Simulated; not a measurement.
# Au4Se8Na4, a composed functional: a self-consistent calculation at fixed positions

Program: an electronic-structure code (development build), plane waves with its own PAW datasets. The cell is a crystal's, with a point defect. It was generated, and needn't be a real material. It carries a charge of -1 e.

## Input

Lengths are in Å, energies in eV and positions fractional. Keys for the starting density, mixing and convergence are left out.

```yaml
crystal:
  lattice:
    - [7.04134, 0.05714, 0.026762]
    - [0.068444, 8.352685, -0.094197]
    - [-1.754243, -0.087418, 6.323679]
  atoms:
    - { symbol: Au, position: [0.214382, 0.597374, 0.011707] }
    - { symbol: Se, position: [0.741058, 0.11592, 0.453881] }
    - { symbol: Au, position: [0.790661, 0.370079, 0.977864] }
    - { symbol: Au, position: [0.211939, 0.855959, 0.499853] }
    - { symbol: Se, position: [0.382074, 0.840193, 0.242678] }
    - { symbol: Se, position: [0.564708, 0.298126, 0.258041] }
    - { symbol: Se, position: [0.593928, 0.167239, 0.71556] }
    - { symbol: Se, position: [0.450338, 0.659851, 0.785568] }
    - { symbol: Na, position: [0.276759, 0.363155, 0.51793] }
    - { symbol: Na, position: [0.73369, 0.851808, 0.025223] }
    - { symbol: Na, position: [0.703597, 0.656849, 0.49096] }
    - { symbol: Na, position: [0.270977, 0.156012, 0.987087] }
    - { symbol: Se, position: [0.026017, 0.571778, 0.225726] }
    - { symbol: Se, position: [0.049727, 0.133023, 0.314045] }
    - { symbol: Au, position: [0.024351, 0.391149, 0.807816] }
    - { symbol: Se, position: [0.989213, 0.951669, 0.694334] }
kpoints:
  mp_grid: { grid: [3, 2, 3], shift: [0.5, 0.5, 0.0] }
magnetization:
  spin_polarized: false
scf:
  occupations: { method: fermi_dirac }
  lower_state_search: "off"
hamiltonian:
  pseudopotentials: { kind: paw }
  xc: { exchange: r2scan, correlation: pbe }
total_charge: -1
basis:
  ecutwfc: 500
```

## Result

- Free energy: -102414.7403 eV per cell, -6400.9213 eV per atom (its zero depends on the PAW datasets)
- Energy extrapolated to zero smearing: -102414.6417 eV per cell
- Valence electrons: 241
- k-points at the start of the run: 9
- Spin: not polarised

Electrons near each atom are the smooth valence density's integral over a sphere (radii in Å: Au 1.40, Se 1.40, Na 1.40). The spheres may overlap, only waves up to 11 Å⁻¹ are summed, and the values aren't ionic charges.

| Atom | Electrons |
|---|---|
| Au 1 | 18.26 |
| Se 2 | 15.49 |
| Au 3 | 18.14 |
| Au 4 | 17.99 |
| Se 5 | 15.24 |
| Se 6 | 15.35 |
| Se 7 | 15.25 |
| Se 8 | 15.08 |
| Na 9 | 8.40 |
| Na 10 | 8.22 |
| Na 11 | 8.19 |
| Na 12 | 8.40 |
| Se 13 | 15.43 |
| Se 14 | 15.04 |
| Au 15 | 18.33 |
| Se 16 | 15.26 |

Long-wave Fourier components of the smooth valence density, as the integral over the cell of the density times exp(-iG·r), in electrons:

| h k l | d, Å | Re | Im |
|---|---|---|---|
| 0 1 0 | 8.350 | -4.64 | -11.8 |
| 1 0 0 | 6.792 | 15.2 | -11.5 |
| 0 0 1 | 6.329 | 0.40 | -2.18 |
| 1 0 -1 | 5.393 | 12.2 | -2.39 |
| 1 1 0 | 5.294 | 30.7 | -0.02 |
| 1 -1 0 | 5.244 | -41.8 | 10.9 |
| 0 1 -1 | 5.101 | -44.8 | 2.71 |
| 0 1 1 | 4.989 | -38.6 | -4.01 |
| 1 1 -1 | 4.587 | -19.5 | -10.0 |
| 1 -1 -1 | 4.475 | -3.57 | -1.14 |
| 0 2 0 | 4.175 | -14.7 | -1.85 |
| 1 0 1 | 4.120 | -4.17 | 0.18 |
| 1 -1 1 | 3.708 | -33.8 | 21.0 |
| 1 1 1 | 3.682 | -23.6 | -2.25 |

This state isn't known to be the ground state.
